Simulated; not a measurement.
# Y2Ge2Ti2, r2SCAN: a self-consistent calculation at fixed positions

Program: an electronic-structure code (development build), plane waves with its own PAW datasets. The cell is strained, with displaced atoms. It was generated, and needn't be a real material.

## Input

Lengths are in Å, energies in eV and positions fractional. Keys for the starting density, mixing and convergence are left out.

```yaml
crystal:
  lattice:
    - [4.050618, -0.000633, 0.011761]
    - [-0.000633, 4.066393, -0.00608]
    - [0.022162, -0.011456, 7.57497]
  atoms:
    - { symbol: "Y", position: [0.237731, 0.234121, 0.657743] }
    - { symbol: "Y", position: [0.759149, 0.712499, 0.356219] }
    - { symbol: Ge, position: [0.233905, 0.227474, 0.278887] }
    - { symbol: Ge, position: [0.765584, 0.743024, 0.738324] }
    - { symbol: Ti, position: [0.791104, 0.252521, 0.989666] }
    - { symbol: Ti, position: [0.215262, 0.723012, 0.972428] }
kpoints:
  mp_grid: { grid: [5, 5, 3], shift: [0.0, 0.5, 0.0] }
magnetization:
  spin_polarized: false
scf:
  occupations: { method: fermi_dirac }
  lower_state_search: "off"
hamiltonian:
  pseudopotentials: { kind: paw }
  xc: r2scan
basis:
  ecutwfc: 500
```

## Result

- Free energy: -21337.8081 eV per cell, -3556.3013 eV per atom (its zero depends on the PAW datasets)
- Energy extrapolated to zero smearing: -21337.7250 eV per cell
- Valence electrons: 74
- k-points at the start of the run: 38
- Spin: not polarised

Electrons near each atom are the smooth valence density's integral over a sphere (radii in Å: Y 1.40, Ge 1.40, Ti 1.40). The spheres may overlap, only waves up to 11 Å⁻¹ are summed, and the values aren't ionic charges.

| Atom | Electrons |
|---|---|
| Y 1 | 8.94 |
| Y 2 | 8.86 |
| Ge 3 | 13.12 |
| Ge 4 | 13.30 |
| Ti 5 | 10.81 |
| Ti 6 | 10.87 |

Long-wave Fourier components of the smooth valence density, as its integral over the cell times exp(-iG·r), in electrons:

| h k l | d, Å | Re | Im |
|---|---|---|---|
| 0 0 1 | 7.575 | 7.26 | 3.27 |
| 0 1 0 | 4.066 | -1.51 | -0.22 |
| 1 0 0 | 4.051 | 7.50 | -0.11 |
| 0 0 2 | 3.787 | -8.85 | 6.76 |
| 0 1 -1 | 3.587 | 10.6 | 1.07 |
| 1 0 1 | 3.581 | -6.81 | 1.29 |
| 0 1 1 | 3.578 | -13.1 | 0.04 |
| 1 0 -1 | 3.563 | 13.1 | 0.14 |
| 1 -1 0 | 2.870 | 14.9 | -1.94 |
| 1 1 0 | 2.869 | -15.4 | -2.76 |
| 0 1 -2 | 2.776 | 3.52 | 1.18 |
| 1 0 2 | 2.775 | -1.63 | 1.45 |
| 0 1 2 | 2.767 | -7.39 | -1.62 |
| 1 0 -2 | 2.759 | 3.87 | -0.34 |

This state isn't known to be the ground state.
